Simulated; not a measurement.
# YCl6LiCs2, r2SCAN: a self-consistent calculation at fixed positions

Program: an electronic-structure code (development build), plane waves with its own PAW datasets. The cell matches entry 4344486 of the Crystallography Open Database, at 0.994 times its volume per atom.

## Input

Lengths are in Å, energies in eV and positions fractional. Keys for the starting density, mixing and convergence are left out.

```yaml
crystal:
  lattice:
    - [0.0, 5.232108, 5.232108]
    - [5.232108, 0.0, 5.232108]
    - [5.232108, 5.232108, 0.0]
  atoms:
    - { symbol: "Y", position: [0.0, 0.0, 0.0] }
    - { symbol: Cl, position: [0.74954, 0.25046, 0.25046] }
    - { symbol: Cl, position: [0.25046, 0.74954, 0.25046] }
    - { symbol: Cl, position: [0.25046, 0.74954, 0.74954] }
    - { symbol: Cl, position: [0.74954, 0.25046, 0.74954] }
    - { symbol: Cl, position: [0.25046, 0.25046, 0.74954] }
    - { symbol: Cl, position: [0.74954, 0.74954, 0.25046] }
    - { symbol: Li, position: [0.5, 0.5, 0.5] }
    - { symbol: Cs, position: [0.25, 0.25, 0.25] }
    - { symbol: Cs, position: [0.75, 0.75, 0.75] }
kpoints:
  mp_grid: { grid: [3, 3, 3], shift: [0.0, 0.0, 0.0] }
magnetization:
  spin_polarized: false
scf:
  occupations: { method: fermi_dirac }
  lower_state_search: "off"
hamiltonian:
  pseudopotentials: { kind: paw }
  xc: r2scan
basis:
  ecutwfc: 500
```

## Result

- Free energy: -21962.4607 eV per cell, -2196.2461 eV per atom (its zero depends on the PAW datasets)
- Energy extrapolated to zero smearing: -21962.4607 eV per cell
- Valence electrons: 74
- k-points at the start of the run: 4
- Spin: not polarised

Electrons near each atom are the smooth valence density's integral over a sphere (radii in Å: Y 1.40, Cl 1.28, Li 1.40, Cs 1.40). The spheres may overlap, only waves up to 11 Å⁻¹ are summed, and the values aren't ionic charges.

| Atom | Electrons |
|---|---|
| Y 1 | 8.81 |
| Cl 2 | 6.26 |
| Cl 3 | 6.26 |
| Cl 4 | 6.26 |
| Cl 5 | 6.26 |
| Cl 6 | 6.26 |
| Cl 7 | 6.26 |
| Li 8 | 2.51 |
| Cs 9 | 6.68 |
| Cs 10 | 6.68 |

Long-wave Fourier components of the smooth valence density, as its integral over the cell times exp(-iG·r), in electrons:

| h k l | d, Å | Re | Im |
|---|---|---|---|
| 0 0 1 | 6.042 | 6.08 | 0.00 |
| 0 1 0 | 6.042 | 6.08 | 0.00 |
| 1 0 0 | 6.042 | 6.08 | 0.00 |
| 1 1 1 | 6.042 | 6.08 | 0.00 |
| 0 1 1 | 5.232 | 9.70 | 0.00 |
| 1 0 1 | 5.232 | 9.70 | 0.00 |
| 1 1 0 | 5.232 | 9.70 | 0.00 |
| 0 1 -1 | 3.700 | 7.66 | 0.00 |
| 1 0 -1 | 3.700 | 7.66 | 0.00 |
| 1 1 2 | 3.700 | 7.66 | 0.00 |
| 1 2 1 | 3.700 | 7.66 | 0.00 |
| 1 -1 0 | 3.700 | 7.66 | 0.00 |
| 2 1 1 | 3.700 | 7.66 | 0.00 |
| 0 1 2 | 3.155 | 3.66 | 0.00 |

This state isn't known to be the ground state.
